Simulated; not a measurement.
# KAlSe2Tl8, PBE: a self-consistent calculation at fixed positions

Program: an electronic-structure code (development build), plane waves with its own PAW datasets. The cell is a slab in vacuum. It was generated, and needn't be a real material.

## Input

Lengths are in Å, energies in eV and positions fractional. Keys for the starting density, mixing and convergence are left out.

```yaml
crystal:
  lattice:
    - [6.344172, 0.0, 0.0]
    - [-0.372831, 10.628531, 0.0]
    - [0.0, 0.0, 21.3578244]
  atoms:
    - { symbol: K, position: [0.258024, 0.012422, 0.50704562] }
    - { symbol: Al, position: [0.230839, 0.498047, 0.50848222] }
    - { symbol: Se, position: [0.721034, 0.212102, 0.41393864] }
    - { symbol: Se, position: [0.738586, 0.767669, 0.58354063] }
    - { symbol: Tl, position: [0.763625, 0.017075, 0.43405537] }
    - { symbol: Tl, position: [0.746203, 0.977423, 0.58271009] }
    - { symbol: Tl, position: [0.104355, 0.306279, 0.59194064] }
    - { symbol: Tl, position: [0.591834, 0.317169, 0.49107491] }
    - { symbol: Tl, position: [0.037663, 0.298985, 0.40805936] }
    - { symbol: Tl, position: [0.065732, 0.684318, 0.59168099] }
    - { symbol: Tl, position: [0.108661, 0.688896, 0.41525452] }
    - { symbol: Tl, position: [0.605309, 0.696142, 0.50555623] }
kpoints:
  mp_grid: { grid: [3, 2, 1], shift: [0.0, 0.5, 0.0] }
magnetization:
  spin_polarized: false
scf:
  occupations: { method: fermi_dirac }
hamiltonian:
  pseudopotentials: { kind: paw }
  xc: pbe
basis:
  ecutwfc: 420
```

## Result

- Free energy: -104550.6507 eV per cell, -8712.5542 eV per atom (its zero depends on the PAW datasets)
- Energy extrapolated to zero smearing: -104550.4929 eV per cell
- Valence electrons: 148
- k-points at the start of the run: 3
- Spin: not polarised

Electrons near each atom are the smooth valence density's integral over a sphere (radii in Å: K 1.40, Al 1.40, Se 1.40, Tl 1.40). The spheres may overlap, only waves up to 11 Å⁻¹ are summed, and the values aren't ionic charges.

| Atom | Electrons |
|---|---|
| K 1 | 7.83 |
| Al 2 | 1.82 |
| Se 3 | 16.21 |
| Se 4 | 16.28 |
| Tl 5 | 11.63 |
| Tl 6 | 11.51 |
| Tl 7 | 11.20 |
| Tl 8 | 11.56 |
| Tl 9 | 11.56 |
| Tl 10 | 11.47 |
| Tl 11 | 11.18 |
| Tl 12 | 11.82 |

Long-wave Fourier components of the smooth valence density, as its integral over the cell times exp(-iG·r), in electrons:

| h k l | d, Å | Re | Im |
|---|---|---|---|
| 0 0 1 | 21.358 | -131 | 1.74 |
| 0 0 2 | 10.679 | 85.6 | -2.27 |
| 0 1 0 | 10.629 | 8.80 | -0.12 |
| 0 1 1 | 9.515 | -26.1 | -0.38 |
| 0 1 -1 | 9.515 | 9.93 | -0.05 |
| 0 1 2 | 7.533 | 36.2 | 1.47 |
| 0 1 -2 | 7.533 | -24.2 | 0.53 |
| 0 0 3 | 7.119 | -29.8 | 1.15 |
| 1 0 0 | 6.340 | 17.0 | 33.2 |
| 1 0 1 | 6.078 | -10.7 | -29.1 |
| 1 0 -1 | 6.078 | -12.0 | -30.4 |
| 0 1 3 | 5.915 | -35.8 | -2.56 |
| 0 1 -3 | 5.915 | 30.3 | -0.69 |
| 1 -1 0 | 5.531 | -6.41 | 22.7 |

This state isn't known to be the ground state.
